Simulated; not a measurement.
# F3Al, a composed functional: a self-consistent calculation at fixed positions

Program: an electronic-structure code (development build), plane waves with its own PAW datasets. The cell is a known structure type with other elements put in, then strained and with its atoms displaced. It was generated, and needn't be a real material.

## Input

Lengths are in Å, energies in eV and positions fractional. Keys for the starting density, mixing and convergence are left out.

```yaml
crystal:
  lattice:
    - [3.898802, 0.022006, -0.028775]
    - [0.022006, 3.821375, 0.061601]
    - [-0.028775, 0.061601, 3.832052]
  atoms:
    - { symbol: F, position: [0.460898, 0.024684, 0.043737] }
    - { symbol: F, position: [0.980489, 0.471862, 0.04933] }
    - { symbol: F, position: [0.971309, 0.960672, 0.538248] }
    - { symbol: Al, position: [0.048219, 0.019315, 0.994762] }
kpoints:
  mp_grid: { grid: [5, 5, 5], shift: [0.0, 0.0, 0.5] }
magnetization:
  spin_polarized: false
scf:
  occupations: { method: cold, width: 0.019 }
  lower_state_search: "off"
hamiltonian:
  pseudopotentials: { kind: paw }
  xc: { exchange: b88, correlation: pbe }
basis:
  ecutwfc: 420
```

## Result

- Free energy: -2974.2557 eV per cell, -743.5639 eV per atom (its zero depends on the PAW datasets)
- Energy extrapolated to zero smearing: -2974.2557 eV per cell
- Valence electrons: 24
- k-points at the start of the run: 63
- Spin: not polarised

Electrons near each atom are the smooth valence density's integral over a sphere (radii in Å: F 0.96, Al 1.40). The spheres may overlap, only waves up to 11 Å⁻¹ are summed, and the values aren't ionic charges.

| Atom | Electrons |
|---|---|
| F 1 | 6.81 |
| F 2 | 6.77 |
| F 3 | 6.76 |
| Al 4 | 4.06 |

Long-wave Fourier components of the smooth valence density, as the integral over the cell of the density times exp(-iG·r), in electrons:

| h k l | d, Å | Re | Im |
|---|---|---|---|
| 1 0 0 | 3.898 | 6.88 | 0.05 |
| 0 0 1 | 3.830 | 6.48 | -2.00 |
| 0 1 0 | 3.820 | 6.64 | -0.67 |
| 1 0 -1 | 2.753 | -4.39 | -2.78 |
| 0 1 1 | 2.749 | -5.50 | -1.55 |
| 1 1 0 | 2.744 | -5.31 | -0.10 |
| 1 -1 0 | 2.712 | -4.63 | -2.18 |
| 1 0 1 | 2.712 | -5.15 | -0.60 |
| 0 1 -1 | 2.662 | -3.79 | -4.33 |
| 1 -1 -1 | 2.249 | -12.3 | -4.80 |
| 1 1 1 | 2.244 | -13.4 | -0.05 |
| 1 1 -1 | 2.218 | -11.3 | -7.04 |
| 1 -1 1 | 2.179 | -12.6 | 2.33 |
| 2 0 0 | 1.949 | 10.8 | 4.18 |

This state isn't known to be the ground state.
